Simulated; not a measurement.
# F2S2Tb2, PBE with spin-orbit coupling: a self-consistent calculation at fixed positions

Program: an electronic-structure code (development build), plane waves with its own PAW datasets. The cell is a known structure type with other elements put in, at an estimated volume. It was generated, and needn't be a real material.

## Input

Lengths are in Å, energies in eV and positions fractional. Keys for the starting density, mixing and convergence are left out.

```yaml
crystal:
  lattice:
    - [3.849926, 0.0, 0.0]
    - [0.0, 3.849926, 0.0]
    - [0.0, 0.0, 6.730157]
  atoms:
    - { symbol: F, position: [0.75, 0.25, 0.0] }
    - { symbol: F, position: [0.25, 0.75, 0.0] }
    - { symbol: S, position: [0.25, 0.25, 0.6496] }
    - { symbol: S, position: [0.75, 0.75, 0.3504] }
    - { symbol: Tb, position: [0.25, 0.25, 0.23031], spin: 6, spin_axis: [0.24784, -0.69041, 0.67964] }
    - { symbol: Tb, position: [0.75, 0.75, 0.76969], spin: 6, spin_axis: [0.24784, -0.69041, 0.67964] }
kpoints:
  mp_grid: { grid: [5, 5, 3], shift: [0.5, 0.5, 0.5] }
magnetization:
  noncollinear: true
  spin_orbit: true
scf:
  occupations: { method: fermi_dirac, width: 0.0182 }
hamiltonian:
  pseudopotentials: { kind: paw_fr }
  xc: pbe
basis:
  ecutwfc: 420
```

## Result

- Free energy: -23342.4325 eV per cell, -3890.4054 eV per atom (its zero depends on the PAW datasets)
- Energy extrapolated to zero smearing: -23342.4319 eV per cell
- Valence electrons: 64
- k-points at the start of the run: 38
- Spin: spinor wavefunctions
- Total spin moment of the cell: about (2.4, -2.5, 11.3) μB

Electrons near each atom are the smooth valence density's integral over a sphere (radii in Å: F 0.96, S 1.32, Tb 1.40). The spheres may overlap, only waves up to 11 Å⁻¹ are summed, and the values aren't ionic charges. The spin moments are the program's own, under a smooth weight round each atom that overlaps its neighbours', so an atom can show some of a neighbour's spin and they needn't add up to the total.

| Atom | Electrons | Spin moment (x, y, z), μB |
|---|---|---|
| F 1 | 6.73 | 0.01, -0.02, 0.07 |
| F 2 | 6.73 | 0.01, -0.02, 0.07 |
| S 3 | 5.44 | 0.01, -0.01, 0.04 |
| S 4 | 5.44 | 0.01, -0.01, 0.04 |
| Tb 5 | 16.64 | 1.15, -1.21, 5.37 |
| Tb 6 | 16.64 | 1.15, -1.21, 5.37 |

Long-wave Fourier components of the smooth valence density, as its integral over the cell times exp(-iG·r), in electrons:

| h k l | d, Å | Re | Im |
|---|---|---|---|
| 0 0 1 | 6.730 | 11.3 | 0.00 |
| 0 0 2 | 3.365 | -14.7 | 0.00 |
| 0 1 1 | 3.342 | -19.5 | 0.00 |
| 0 1 -1 | 3.342 | 19.5 | 0.00 |
| 1 0 1 | 3.342 | -19.5 | 0.00 |
| 1 0 -1 | 3.342 | 19.5 | 0.00 |
| 1 1 0 | 2.722 | -15.3 | 0.00 |
| 1 -1 0 | 2.722 | 15.3 | 0.00 |
| 0 1 2 | 2.534 | -8.43 | 0.00 |
| 0 1 -2 | 2.534 | 8.43 | 0.00 |
| 1 0 2 | 2.534 | -8.43 | 0.00 |
| 1 0 -2 | 2.534 | 8.43 | 0.00 |
| 1 1 1 | 2.524 | 9.62 | 0.00 |
| 1 1 -1 | 2.524 | 9.62 | 0.00 |

This state isn't known to be the ground state. An open f shell has many self-consistent states, and a run often ends in a higher one.
